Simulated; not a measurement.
# Si2Zr2Se2, r2SCAN: a self-consistent calculation at fixed positions

Program: an electronic-structure code (development build), plane waves with its own PAW datasets. The cell is a known structure type with other elements put in, at an estimated volume. It was generated, and needn't be a real material.

## Input

Lengths are in Å, energies in eV and positions fractional. Keys for the starting density, mixing and convergence are left out.

```yaml
crystal:
  lattice:
    - [3.531612, 0.0, 0.0]
    - [0.0, 3.531612, 0.0]
    - [0.0, 0.0, 9.14965]
  atoms:
    - { symbol: Si, position: [0.0, 0.0, 0.0] }
    - { symbol: Si, position: [0.5, 0.5, 0.0] }
    - { symbol: Zr, position: [0.0, 0.5, 0.23] }
    - { symbol: Zr, position: [0.5, 0.0, 0.77] }
    - { symbol: Se, position: [0.0, 0.5, 0.64] }
    - { symbol: Se, position: [0.5, 0.0, 0.36] }
kpoints:
  mp_grid: { grid: [5, 5, 2], shift: [0.0, 0.0, 0.5] }
magnetization:
  spin_polarized: false
scf:
  occupations: { method: methfessel_paxton, width: 0.0447 }
  lower_state_search: "off"
hamiltonian:
  pseudopotentials: { kind: paw }
  xc: r2scan
basis:
  ecutwfc: 500
```

## Result

- Free energy: -20631.5914 eV per cell, -3438.5986 eV per atom (its zero depends on the PAW datasets)
- Energy extrapolated to zero smearing: -20631.5914 eV per cell
- Valence electrons: 64
- k-points at the start of the run: 6
- Spin: not polarised

Electrons near each atom are the smooth valence density's integral over a sphere (radii in Å: Si 1.40, Zr 1.40, Se 1.40). The spheres may overlap, only waves up to 11 Å⁻¹ are summed, and the values aren't ionic charges.

| Atom | Electrons |
|---|---|
| Si 1 | 3.74 |
| Si 2 | 3.74 |
| Zr 3 | 10.06 |
| Zr 4 | 10.06 |
| Se 5 | 15.19 |
| Se 6 | 15.19 |

Long-wave Fourier components of the smooth valence density, as its integral over the cell times exp(-iG·r), in electrons:

| h k l | d, Å | Re | Im |
|---|---|---|---|
| 0 0 1 | 9.150 | -9.67 | 0.00 |
| 0 0 2 | 4.575 | -16.8 | 0.00 |
| 0 1 1 | 3.295 | 0.00 | -4.93 |
| 0 1 -1 | 3.295 | 0.00 | 4.93 |
| 1 0 1 | 3.295 | 0.00 | 4.93 |
| 1 0 -1 | 3.295 | 0.00 | -4.93 |
| 0 0 3 | 3.050 | 16.9 | 0.00 |
| 0 1 2 | 2.796 | 0.00 | 23.3 |
| 0 1 -2 | 2.796 | 0.00 | -23.3 |
| 1 0 2 | 2.796 | 0.00 | -23.3 |
| 1 0 -2 | 2.796 | 0.00 | 23.3 |
| 1 1 0 | 2.497 | -27.1 | 0.00 |
| 1 -1 0 | 2.497 | -27.1 | 0.00 |
| 1 1 1 | 2.409 | 11.5 | 0.00 |

This state isn't known to be the ground state.
